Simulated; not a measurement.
# Pt2, r2SCAN: a self-consistent calculation at fixed positions

Program: an electronic-structure code (development build), plane waves with its own PAW datasets. The cell is a known structure type with other elements put in, then strained and with its atoms displaced. It was generated, and needn't be a real material.

## Input

Lengths are in Å, energies in eV and positions fractional. Keys for the starting density, mixing and convergence are left out.

```yaml
crystal:
  lattice:
    - [1.486855, -2.883957, 0.051677]
    - [2.251287, 2.961524, -0.008127]
    - [-1.493708, 1.013381, 2.797682]
  atoms:
    - { symbol: Pt, position: [0.546066, 0.71269, 0.332376] }
    - { symbol: Pt, position: [0.582972, 0.336976, 0.79198] }
kpoints:
  mp_grid: { grid: [7, 6, 6], shift: [0.0, 0.0, 0.5] }
magnetization:
  spin_polarized: false
scf:
  occupations: { method: fermi_dirac }
  lower_state_search: "off"
hamiltonian:
  pseudopotentials: { kind: paw }
  xc: r2scan
basis:
  ecutwfc: 500
```

## Result

- Free energy: -25070.0834 eV per cell, -12535.0417 eV per atom (its zero depends on the PAW datasets)
- Energy extrapolated to zero smearing: -25070.0553 eV per cell
- Valence electrons: 36
- k-points at the start of the run: 126
- Spin: not polarised

Electrons near each atom are the smooth valence density's integral over a sphere (radii in Å: Pt 1.40). The spheres may overlap, only waves up to 11 Å⁻¹ are summed, and the values aren't ionic charges.

| Atom | Electrons |
|---|---|
| Pt 1 | 17.86 |
| Pt 2 | 17.86 |

Long-wave Fourier components of the smooth valence density, as its integral over the cell times exp(-iG·r), in electrons:

| h k l | d, Å | Re | Im |
|---|---|---|---|
| 0 1 0 | 3.216 | -8.69 | 1.37 |
| 0 0 1 | 2.827 | -2.39 | 0.99 |
| 1 -1 0 | 2.744 | 5.25 | -1.34 |
| 1 0 -1 | 2.705 | 4.74 | -0.07 |
| 0 1 -1 | 2.511 | -15.2 | -3.64 |
| 1 0 0 | 2.489 | -16.1 | 6.92 |
| 1 -1 -1 | 2.417 | -16.7 | -2.37 |
| 0 1 1 | 1.873 | 9.36 | -5.69 |
| 1 1 -1 | 1.840 | 8.66 | -1.49 |
| 1 -2 0 | 1.834 | 8.47 | -0.79 |
| 1 -1 1 | 1.703 | 6.84 | -5.09 |
| 1 0 -2 | 1.662 | 7.59 | 3.00 |
| 2 -1 -1 | 1.622 | 7.92 | -2.14 |
| 1 1 0 | 1.615 | 3.42 | -2.15 |

This state isn't known to be the ground state.
